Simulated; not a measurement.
# Ba2TiBrO2, revPBE0: a self-consistent calculation at fixed positions

Program: an electronic-structure code (development build), plane waves with its own PAW datasets. The cell is a known structure type with other elements put in, at an estimated volume. It was generated, and needn't be a real material.

## Input

Lengths are in Å, energies in eV and positions fractional. Keys for the starting density, mixing and convergence are left out.

```yaml
crystal:
  lattice:
    - [4.301613, 0.0, 0.0]
    - [-2.150806, 3.725311, 0.0]
    - [-2.150806, 1.24177, 9.852873]
  atoms:
    - { symbol: Ba, position: [0.7475, 0.2525, 0.2425] }
    - { symbol: Ba, position: [0.2525, 0.7475, 0.7575] }
    - { symbol: Ti, position: [0.5, 0.5, 0.5], spin: 1.0 }
    - { symbol: Br, position: [0.0, 0.0, 0.0] }
    - { symbol: O, position: [0.439, 0.561, 0.317] }
    - { symbol: O, position: [0.561, 0.439, 0.683] }
kpoints:
  mp_grid: { grid: [5, 5, 2], shift: [0, 0, 0] }
magnetization:
  spin_polarized: true
scf:
  occupations: { method: fermi_dirac }
hamiltonian:
  pseudopotentials: { kind: paw }
  xc: revpbe0
total_charge: -1
basis:
  ecutwfc: 420
```

## Result

- Free energy: -18342.8544 eV per cell, -3057.1424 eV per atom (its zero depends on the PAW datasets)
- Energy extrapolated to zero smearing: -18342.8499 eV per cell
- Valence electrons: 52
- k-points at the start of the run: 18
- Spin: collinear
- Total spin moment of the cell: about 0.0 μB

Electrons near each atom are the smooth valence density's integral over a sphere (radii in Å: Ba 1.40, Ti 1.40, Br 1.40, O 0.95). The spheres may overlap, only waves up to 11 Å⁻¹ are summed, and the values aren't ionic charges. The spin moments are the program's own, from other spheres that don't overlap.

| Atom | Electrons | Spin moment, μB |
|---|---|---|
| Ba 1 | 7.47 | -0.02 |
| Ba 2 | 7.47 | -0.02 |
| Ti 3 | 11.63 | 0.38 |
| Br 4 | 6.20 | -0.01 |
| O 5 | 5.80 | -0.02 |
| O 6 | 5.80 | -0.02 |

Long-wave Fourier components of the smooth valence density, as its integral over the cell times exp(-iG·r), in electrons:

| h k l | d, Å | Re | Im |
|---|---|---|---|
| 0 0 1 | 9.853 | -9.07 | 0.00 |
| 0 0 2 | 4.926 | -5.11 | 0.00 |
| 0 1 0 | 3.696 | -13.9 | 0.00 |
| 1 0 0 | 3.696 | -13.9 | 0.00 |
| 1 -1 -1 | 3.696 | -13.9 | 0.00 |
| 0 1 1 | 3.612 | 10.0 | 0.00 |
| 1 0 -1 | 3.612 | 9.98 | 0.00 |
| 1 -1 0 | 3.612 | 9.98 | 0.00 |
| 0 1 -1 | 3.326 | 19.7 | 0.00 |
| 1 0 1 | 3.326 | 19.6 | 0.00 |
| 1 -1 -2 | 3.326 | 19.6 | 0.00 |
| 0 0 3 | 3.284 | 3.48 | 0.00 |
| 0 1 2 | 3.152 | -1.62 | 0.00 |
| 1 -1 1 | 3.152 | -1.62 | 0.00 |

This state isn't known to be the ground state. A hybrid can settle in a wrong state on a partly filled d or f shell, so these values are doubtful.
